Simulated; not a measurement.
# S2PrCe, PBE: a self-consistent calculation at fixed positions

Program: an electronic-structure code (development build), plane waves with its own PAW datasets. The cell is a known structure type with other elements put in, at an estimated volume. It was generated, and needn't be a real material.

## Input

Lengths are in Å, energies in eV and positions fractional. Keys for the starting density, mixing and convergence are left out.

```yaml
crystal:
  lattice:
    - [2.057983, 3.564528, 0.0]
    - [-2.057983, 3.564528, 0.0]
    - [0.0, 0.0, 6.723048]
  atoms:
    - { symbol: S, position: [0.3333, 0.3334, 0.776] }
    - { symbol: S, position: [0.6667, 0.6666, 0.2542] }
    - { symbol: Pr, position: [0.3333, 0.3334, 0.4126] }
    - { symbol: Ce, position: [0.0, 0.0, 0.0] }
kpoints:
  mp_grid: { grid: [5, 5, 3], shift: [0.0, 0.0, 0.5] }
magnetization:
  spin_polarized: false
scf:
  occupations: { method: fermi_dirac }
  lower_state_search: "off"
hamiltonian:
  pseudopotentials: { kind: paw }
  xc: pbe
basis:
  ecutwfc: 420
```

## Result

- Free energy: -15320.2314 eV per cell, -3830.0578 eV per atom (its zero depends on the PAW datasets)
- Energy extrapolated to zero smearing: -15319.9259 eV per cell
- Valence electrons: 37
- k-points at the start of the run: 24
- Spin: not polarised

Electrons near each atom are the smooth valence density's integral over a sphere (radii in Å: S 1.32, Pr 1.40, Ce 1.40). The spheres may overlap, only waves up to 11 Å⁻¹ are summed, and the values aren't ionic charges.

| Atom | Electrons |
|---|---|
| S 1 | 5.53 |
| S 2 | 5.63 |
| Pr 3 | 10.72 |
| Ce 4 | 9.39 |

Long-wave Fourier components of the smooth valence density, as its integral over the cell times exp(-iG·r), in electrons:

| h k l | d, Å | Re | Im |
|---|---|---|---|
| 0 0 1 | 6.723 | 1.24 | -5.68 |
| 0 1 0 | 3.564 | -1.00 | -6.10 |
| 1 0 0 | 3.564 | -0.99 | -6.10 |
| 1 1 0 | 3.564 | -0.99 | 6.10 |
| 0 0 2 | 3.361 | 2.10 | 6.96 |
| 0 1 1 | 3.149 | 9.56 | 5.50 |
| 0 1 -1 | 3.149 | 5.08 | 2.41 |
| 1 0 1 | 3.149 | 9.56 | 5.50 |
| 1 0 -1 | 3.149 | 5.08 | 2.41 |
| 1 1 1 | 3.149 | 5.08 | -2.41 |
| 1 1 -1 | 3.149 | 9.56 | -5.50 |
| 0 1 2 | 2.446 | 7.16 | -3.75 |
| 0 1 -2 | 2.446 | 0.33 | 0.42 |
| 1 0 2 | 2.446 | 7.16 | -3.74 |

This state isn't known to be the ground state.
